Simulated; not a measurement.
# Ni2Ti2O6, PBE +U: a self-consistent calculation at fixed positions

Program: an electronic-structure code (development build), plane waves with its own PAW datasets. The cell is a known structure type with other elements put in, at an estimated volume. It was generated, and needn't be a real material.

## Input

Lengths are in Å, energies in eV and positions fractional. Keys for the starting density, mixing and convergence are left out.

```yaml
crystal:
  lattice:
    - [0.0, -2.88822776, 4.23694857]
    - [2.36097616, -1.6636369, -4.23694857]
    - [3.20741153, 1.6636369, 4.23694857]
  atoms:
    - { symbol: Ni, position: [0.642, 0.358, 0.074], spin: -0.06 }
    - { symbol: Ni, position: [0.358, 0.642, 0.926], spin: -0.06 }
    - { symbol: Ti, position: [0.858, 0.142, 0.426], spin: 4.43 }
    - { symbol: Ti, position: [0.142, 0.858, 0.574], spin: -4.43 }
    - { symbol: O, position: [0.055, 0.555, 0.75] }
    - { symbol: O, position: [0.445, 0.25, 0.75] }
    - { symbol: O, position: [0.75, 0.945, 0.75] }
    - { symbol: O, position: [0.945, 0.445, 0.25] }
    - { symbol: O, position: [0.555, 0.75, 0.25] }
    - { symbol: O, position: [0.25, 0.055, 0.25] }
kpoints:
  mp_grid: { grid: [4, 4, 4], shift: [0.0, 0.0, 0.5] }
magnetization:
  spin_polarized: true
scf:
  occupations: { method: fermi_dirac }
hamiltonian:
  pseudopotentials: { kind: paw }
  xc: pbe
  hubbard:
    projectors: all-electron-ortho-atomic
    sites: [{ species: Ti, l: d, u: 5.63, j: 0.4 }]
basis:
  ecutwfc: 420
```

## Result

- Free energy: -20079.8736 eV per cell, -2007.9874 eV per atom (its zero depends on the PAW datasets)
- Valence electrons: 96
- Spin: collinear
- Total spin moment of the cell: about 0.0 μB

Electrons near each atom are the smooth valence density's integral over a sphere (radii in Å: Ni 1.38, Ti 1.40, O 0.95). The spheres may overlap, only waves up to 11 Å⁻¹ are summed, and the values aren't ionic charges. The spin moments are the program's own, from other spheres that don't overlap.

| Atom | Electrons | Spin moment, μB |
|---|---|---|
| Ni 1 | 17.70 | -1.49 |
| Ni 2 | 17.70 | 1.49 |
| Ti 3 | 11.26 | 0.03 |
| Ti 4 | 11.26 | -0.03 |
| O 5 | 5.71 | 0.01 |
| O 6 | 5.71 | 0.01 |
| O 7 | 5.71 | 0.01 |
| O 8 | 5.71 | -0.01 |
| O 9 | 5.71 | -0.01 |
| O 10 | 5.71 | -0.01 |

Long-wave Fourier components of the smooth valence density, as its integral over the cell times exp(-iG·r), in electrons:

| h k l | d, Å | Re | Im |
|---|---|---|---|
| 0 0 1 | 4.716 | 11.5 | 0.00 |
| 0 1 0 | 4.237 | -8.18 | 0.00 |
| 1 -1 1 | 4.237 | -8.18 | 0.00 |
| 1 0 0 | 4.237 | -8.18 | 0.00 |
| 0 1 -1 | 3.761 | -12.9 | 0.00 |
| 1 0 1 | 3.761 | -12.9 | 0.00 |
| 1 -1 0 | 3.761 | -12.9 | 0.00 |
| 0 1 1 | 2.767 | -32.9 | 0.00 |
| 1 0 -1 | 2.767 | -32.9 | 0.00 |
| 1 -1 2 | 2.767 | -32.9 | 0.00 |
| 1 1 0 | 2.564 | 25.7 | 0.00 |
| 1 -2 1 | 2.564 | 25.7 | 0.00 |
| 2 -1 1 | 2.564 | 25.7 | 0.00 |
| 0 1 -2 | 2.386 | 3.01 | 0.00 |

This state isn't known to be the ground state.
